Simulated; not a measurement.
# Tl2Hg2, PBE: a self-consistent calculation at fixed positions

Program: an electronic-structure code (development build), plane waves with its own PAW datasets. The cell is strained, with displaced atoms. It was generated, and needn't be a real material.

## Input

Lengths are in Å, energies in eV and positions fractional. Keys for the starting density, mixing and convergence are left out.

```yaml
crystal:
  lattice:
    - [7.615603, -0.128763, -0.043162]
    - [-0.064382, 3.59294, -0.007181]
    - [-0.021581, -0.007181, 3.634962]
  atoms:
    - { symbol: Tl, position: [0.2155, 0.50445, 0.485095] }
    - { symbol: Tl, position: [0.734799, 0.527988, 0.568332] }
    - { symbol: Hg, position: [0.990912, 0.010109, 0.978202] }
    - { symbol: Hg, position: [0.529915, 0.038893, 0.044163] }
kpoints:
  mp_grid: { grid: [3, 5, 5], shift: [0.5, 0.0, 0.5] }
magnetization:
  spin_polarized: false
scf:
  occupations: { method: fermi_dirac }
  lower_state_search: "off"
hamiltonian:
  pseudopotentials: { kind: paw }
  xc: pbe
basis:
  ecutwfc: 420
```

## Result

- Free energy: -50514.6205 eV per cell, -12628.6551 eV per atom (its zero depends on the PAW datasets)
- Energy extrapolated to zero smearing: -50514.5866 eV per cell
- Valence electrons: 66
- k-points at the start of the run: 38
- Spin: not polarised

Electrons near each atom are the smooth valence density's integral over a sphere (radii in Å: Tl 1.40, Hg 1.40). The spheres may overlap, only waves up to 11 Å⁻¹ are summed, and the values aren't ionic charges.

| Atom | Electrons |
|---|---|
| Tl 1 | 11.26 |
| Tl 2 | 11.34 |
| Hg 3 | 18.62 |
| Hg 4 | 18.59 |

Long-wave Fourier components of the smooth valence density, as its integral over the cell times exp(-iG·r), in electrons:

| h k l | d, Å | Re | Im |
|---|---|---|---|
| 1 0 0 | 7.612 | 1.68 | 4.71 |
| 2 0 0 | 3.806 | 12.2 | -8.94 |
| 0 0 1 | 3.635 | 12.3 | 0.68 |
| 0 1 0 | 3.591 | 11.8 | -2.69 |
| 1 0 -1 | 3.295 | 2.87 | -1.31 |
| 1 -1 0 | 3.292 | 0.12 | 0.89 |
| 1 0 1 | 3.265 | -3.58 | 8.63 |
| 1 1 0 | 3.205 | -0.76 | 5.32 |
| 2 -1 0 | 2.659 | 33.0 | 5.31 |
| 2 0 -1 | 2.644 | 32.6 | 4.06 |
| 2 0 1 | 2.613 | 30.1 | -2.39 |
| 2 1 0 | 2.568 | 30.5 | -3.40 |
| 0 1 -1 | 2.560 | 32.4 | -1.06 |
| 0 1 1 | 2.549 | 30.2 | -7.39 |

This state isn't known to be the ground state.
